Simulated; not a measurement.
# TiB, LDA with spin-orbit coupling: a self-consistent calculation at fixed positions

Program: an electronic-structure code (development build), plane waves with its own PAW datasets. The cell matches entry 1511332 of the Crystallography Open Database, at 0.975 times its volume per atom.

## Input

Lengths are in Å, energies in eV and positions fractional. Keys for the starting density, mixing and convergence are left out.

```yaml
crystal:
  lattice:
    - [0.0, 2.08295916, 2.08295916]
    - [2.08295916, 0.0, 2.08295916]
    - [2.08295916, 2.08295916, 0.0]
  atoms:
    - { symbol: Ti, position: [0.25, 0.25, 0.25], spin: 1, spin_axis: [0.70711, 0.70711, 0.0] }
    - { symbol: B, position: [0.0, 0.0, 0.0] }
kpoints:
  mp_grid: { grid: [7, 7, 7], shift: [0.0, 0.0, 0.0] }
magnetization:
  noncollinear: true
  spin_orbit: true
scf:
  occupations: { method: fermi_dirac }
hamiltonian:
  pseudopotentials: { kind: paw_fr }
  xc: lda
basis:
  ecutwfc: 420
```

## Result

- Free energy: -2595.8023 eV per cell, -1297.9011 eV per atom (its zero depends on the PAW datasets)
- Energy extrapolated to zero smearing: -2595.7878 eV per cell
- Valence electrons: 15
- k-points at the start of the run: 112
- Spin: spinor wavefunctions, with every site's spin moment under 0.01 μB

Electrons near each atom are the smooth valence density's integral over a sphere (radii in Å: Ti 1.40, B 1.15). The spheres may overlap, only waves up to 11 Å⁻¹ are summed, and the values aren't ionic charges.

| Atom | Electrons |
|---|---|
| Ti 1 | 12.76 |
| B 2 | 4.08 |

Long-wave Fourier components of the smooth valence density, as its integral over the cell times exp(-iG·r), in electrons:

| h k l | d, Å | Re | Im |
|---|---|---|---|
| 0 0 1 | 2.405 | 1.04 | -6.06 |
| 0 1 0 | 2.405 | 1.04 | -6.06 |
| 1 0 0 | 2.405 | 1.04 | -6.06 |
| 1 1 1 | 2.405 | 1.04 | 6.06 |
| 0 1 1 | 2.083 | -4.46 | 0.00 |
| 1 0 1 | 2.083 | -4.46 | 0.00 |
| 1 1 0 | 2.083 | -4.46 | 0.00 |
| 1 2 1 | 1.473 | 3.00 | 0.00 |
| 2 1 1 | 1.473 | 3.00 | 0.00 |
| 0 1 -1 | 1.473 | 3.00 | 0.00 |
| 1 0 -1 | 1.473 | 3.00 | 0.00 |
| 1 1 2 | 1.473 | 3.00 | 0.00 |
| 1 -1 0 | 1.473 | 3.00 | 0.00 |
| 0 1 2 | 1.256 | -0.05 | 1.86 |

This state isn't known to be the ground state.
